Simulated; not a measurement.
# PbVO3, a composed functional: a self-consistent calculation at fixed positions

Program: an electronic-structure code (development build), plane waves with its own PAW datasets. The cell matches entry 4004043 of the Crystallography Open Database, at 1.002 times its volume per atom.

## Input

Lengths are in Å, energies in eV and positions fractional. Keys for the starting density, mixing and convergence are left out.

```yaml
crystal:
  lattice:
    - [3.809223, 0.0, 0.0]
    - [0.0, 3.809223, 0.0]
    - [0.0, 0.0, 4.700674]
  atoms:
    - { symbol: Pb, position: [0.0, 0.0, 0.0], spin: 0.0 }
    - { symbol: V, position: [0.5, 0.5, 0.5674], spin: 2.0 }
    - { symbol: O, position: [0.5, 0.5, 0.2102], spin: 0.0 }
    - { symbol: O, position: [0.5, 0.0, 0.6915], spin: 0.0 }
    - { symbol: O, position: [0.0, 0.5, 0.6915], spin: 0.0 }
kpoints:
  mp_grid: { grid: [3, 3, 2], shift: [0, 0, 0] }
magnetization:
  spin_polarized: true
scf:
  occupations: { method: cold, width: 0.0182 }
hamiltonian:
  pseudopotentials: { kind: paw }
  xc:
    exchange: pbe
    correlation: pbe
    exx: [{ coeff: 0.353, omega: 1.019 }, { coeff: 0.103 }]
basis:
  ecutwfc: 420
```

## Result

The hybrid ran on the mesh above. Its free energy and density were then corrected to a 5×5×4 mesh, by adding the change that a PBE run showed between the two meshes.

- Free energy: -16524.2249 eV per cell, -3304.8450 eV per atom (its zero depends on the PAW datasets)
- Valence electrons: 45
- k-points at the start of the run: 6
- Spin: collinear
- Total spin moment of the cell: about 1.0 μB

Electrons near each atom are the smooth valence density's integral over a sphere (radii in Å: Pb 1.40, V 1.40, O 0.95). The spheres may overlap, only waves up to 11 Å⁻¹ are summed, and the values aren't ionic charges. The spin moments are the program's own, from other spheres that don't overlap.

| Atom | Electrons | Spin moment, μB |
|---|---|---|
| Pb 1 | 11.89 | 0.00 |
| V 2 | 13.27 | 0.74 |
| O 3 | 5.71 | -0.09 |
| O 4 | 5.74 | 0.01 |
| O 5 | 5.74 | 0.01 |

Long-wave Fourier components of the smooth valence density, as its integral over the cell times exp(-iG·r), in electrons:

| h k l | d, Å | Re | Im |
|---|---|---|---|
| 0 0 1 | 4.701 | -1.66 | 9.07 |
| 0 1 0 | 3.809 | -5.24 | 0.00 |
| 1 0 0 | 3.809 | -5.24 | 0.00 |
| 0 1 1 | 2.959 | 13.7 | 0.98 |
| 0 1 -1 | 2.959 | 13.7 | -0.98 |
| 1 0 1 | 2.959 | 13.7 | 0.98 |
| 1 0 -1 | 2.959 | 13.7 | -0.98 |
| 1 1 0 | 2.693 | 9.91 | 0.00 |
| 1 -1 0 | 2.693 | 9.91 | 0.00 |
| 0 0 2 | 2.350 | 1.30 | -11.9 |
| 1 1 1 | 2.337 | 2.98 | -7.77 |
| 1 1 -1 | 2.337 | 2.98 | 7.77 |
| 1 -1 1 | 2.337 | 2.98 | -7.77 |
| 1 -1 -1 | 2.337 | 2.98 | 7.77 |

This state isn't known to be the ground state.
